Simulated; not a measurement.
# F6VHf, PBE +U: a self-consistent calculation at fixed positions

Program: an electronic-structure code (development build), plane waves with its own PAW datasets. The cell is strained, with displaced atoms. It was generated, and needn't be a real material.

## Input

Lengths are in Å, energies in eV and positions fractional. Keys for the starting density, mixing and convergence are left out.

```yaml
crystal:
  lattice:
    - [0.023942, 4.048213, 3.988017]
    - [3.929627, -0.080691, 4.092651]
    - [3.997895, 4.221115, -0.14896]
  atoms:
    - { symbol: F, position: [0.238515, 0.261351, 0.743694] }
    - { symbol: F, position: [0.771655, 0.754438, 0.252352] }
    - { symbol: F, position: [0.741037, 0.238209, 0.262315] }
    - { symbol: F, position: [0.255325, 0.761562, 0.752125] }
    - { symbol: F, position: [0.229267, 0.771846, 0.238855] }
    - { symbol: F, position: [0.765724, 0.240702, 0.749618] }
    - { symbol: V, position: [0.48455, 0.515932, 0.509063], spin: 2.0 }
    - { symbol: Hf, position: [0.016967, 0.001088, 0.987505] }
kpoints:
  mp_grid: { grid: [4, 4, 4], shift: [0.5, 0.5, 0.5] }
magnetization:
  spin_polarized: true
scf:
  occupations: { method: gaussian, width: 0.1311 }
hamiltonian:
  pseudopotentials: { kind: paw }
  xc: pbe
  hubbard:
    projectors: all-electron-ortho-atomic
    sites: [{ species: V, l: d, u_eff: 6.25 }, { species: F, l: p, u_eff: 0.0 }]
    v: [{ species: [V, F], l: [d, p], v: 0.74, r_cut: 2.321 }]
basis:
  ecutwfc: 420
```

## Result

- Free energy: -23491.9865 eV per cell, -2936.4983 eV per atom (its zero depends on the PAW datasets)
- Energy extrapolated to zero smearing: -23491.9865 eV per cell
- Valence electrons: 81
- k-points at the start of the run: 32
- Spin: collinear
- Total spin moment of the cell: about 3.0 μB

Electrons near each atom are the smooth valence density's integral over a sphere (radii in Å: F 0.96, V 1.40, Hf 1.40). The spheres may overlap, only waves up to 11 Å⁻¹ are summed, and the values aren't ionic charges. The spin moments are the program's own, from other spheres that don't overlap.

| Atom | Electrons | Spin moment, μB |
|---|---|---|
| F 1 | 6.77 | 0.01 |
| F 2 | 6.75 | 0.00 |
| F 3 | 6.77 | 0.01 |
| F 4 | 6.86 | 0.01 |
| F 5 | 6.77 | 0.00 |
| F 6 | 6.74 | 0.00 |
| V 7 | 12.13 | 2.15 |
| Hf 8 | 24.66 | 0.01 |

Long-wave Fourier components of the smooth valence density, as its integral over the cell times exp(-iG·r), in electrons:

| h k l | d, Å | Re | Im |
|---|---|---|---|
| 0 0 1 | 4.854 | 10.6 | 2.23 |
| 0 1 0 | 4.745 | 12.9 | 0.80 |
| 1 1 1 | 4.631 | 14.0 | -0.25 |
| 1 0 0 | 4.595 | 12.9 | -3.15 |
| 1 0 1 | 4.168 | 42.7 | -1.49 |
| 1 1 0 | 4.109 | 42.3 | -1.43 |
| 0 1 1 | 3.951 | 41.7 | -0.03 |
| 0 1 -1 | 3.020 | 14.6 | 0.18 |
| 1 1 2 | 2.900 | 14.2 | -0.50 |
| 1 0 -1 | 2.862 | 13.8 | -2.21 |
| 2 1 1 | 2.841 | 14.3 | -1.54 |
| 1 -1 0 | 2.836 | 14.0 | -0.59 |
| 1 2 1 | 2.834 | 14.2 | -0.66 |
| 1 0 2 | 2.559 | 4.45 | 0.79 |

This state isn't known to be the ground state.
